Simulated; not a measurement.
# Cs8O4, PBE: a self-consistent calculation at fixed positions

Program: an electronic-structure code (development build), plane waves with its own PAW datasets. The cell is a slab in vacuum. It was generated, and needn't be a real material.

## Input

Lengths are in Å, energies in eV and positions fractional. Keys for the starting density, mixing and convergence are left out.

```yaml
crystal:
  lattice:
    - [10.303423, 0.0, 0.0]
    - [0.371942, -15.374506, 0.0]
    - [0.0, 0.0, 26.0787145]
  atoms:
    - { symbol: Cs, position: [0.492649, 0.379205, 0.52477543] }
    - { symbol: Cs, position: [0.496942, 0.87277, 0.67406369] }
    - { symbol: Cs, position: [0.018336, 0.617329, 0.32593631] }
    - { symbol: Cs, position: [0.002608, 0.108841, 0.48546377] }
    - { symbol: O, position: [0.614728, 0.693851, 0.55586677] }
    - { symbol: O, position: [0.359682, 0.183716, 0.64749228] }
    - { symbol: O, position: [0.858702, 0.306082, 0.35884316] }
    - { symbol: O, position: [0.104221, 0.817503, 0.44459115] }
    - { symbol: Cs, position: [0.295262, 0.711272, 0.5325688] }
    - { symbol: Cs, position: [0.684275, 0.224749, 0.65632674] }
    - { symbol: Cs, position: [0.151251, 0.305655, 0.34723425] }
    - { symbol: Cs, position: [0.810533, 0.78714, 0.4671578] }
kpoints:
  mp_grid: { grid: [2, 2, 1], shift: [0.5, 0.5, 0.0] }
magnetization:
  spin_polarized: false
scf:
  occupations: { method: fermi_dirac, width: 0.0574 }
  lower_state_search: "off"
hamiltonian:
  pseudopotentials: { kind: paw }
  xc: pbe
efield:
  axis: 3
  dipole_correction: true
basis:
  ecutwfc: 420
```

## Result

- Free energy: -47623.1241 eV per cell, -3968.5937 eV per atom (its zero depends on the PAW datasets)
- Energy extrapolated to zero smearing: -47622.9567 eV per cell
- Valence electrons: 96
- k-points at the start of the run: 2
- Spin: not polarised

Electrons near each atom are the smooth valence density's integral over a sphere (radii in Å: Cs 1.40, O 0.95). The spheres may overlap, only waves up to 11 Å⁻¹ are summed, and the values aren't ionic charges.

| Atom | Electrons |
|---|---|
| Cs 1 | 6.65 |
| Cs 2 | 6.65 |
| Cs 3 | 6.65 |
| Cs 4 | 6.65 |
| O 5 | 5.30 |
| O 6 | 5.27 |
| O 7 | 5.29 |
| O 8 | 5.31 |
| Cs 9 | 6.66 |
| Cs 10 | 6.66 |
| Cs 11 | 6.66 |
| Cs 12 | 6.67 |

Long-wave Fourier components of the smooth valence density, as its integral over the cell times exp(-iG·r), in electrons:

| h k l | d, Å | Re | Im |
|---|---|---|---|
| 0 0 1 | 26.079 | -71.8 | 0.80 |
| 0 1 0 | 15.374 | -0.80 | 0.43 |
| 0 1 1 | 13.244 | 0.64 | 8.67 |
| 0 1 -1 | 13.244 | -0.31 | -18.6 |
| 0 0 2 | 13.039 | 22.4 | -0.75 |
| 1 0 0 | 10.300 | 2.29 | -0.63 |
| 0 1 2 | 9.944 | 0.81 | 5.20 |
| 0 1 -2 | 9.944 | 1.45 | 25.3 |
| 1 0 1 | 9.580 | -5.49 | -32.1 |
| 1 0 -1 | 9.580 | 1.62 | 32.8 |
| 0 0 3 | 8.693 | 8.61 | 0.18 |
| 1 1 0 | 8.655 | 1.75 | 0.10 |
| 1 -1 0 | 8.463 | -0.96 | 0.74 |
| 1 1 1 | 8.214 | -6.34 | 3.04 |

This state isn't known to be the ground state.
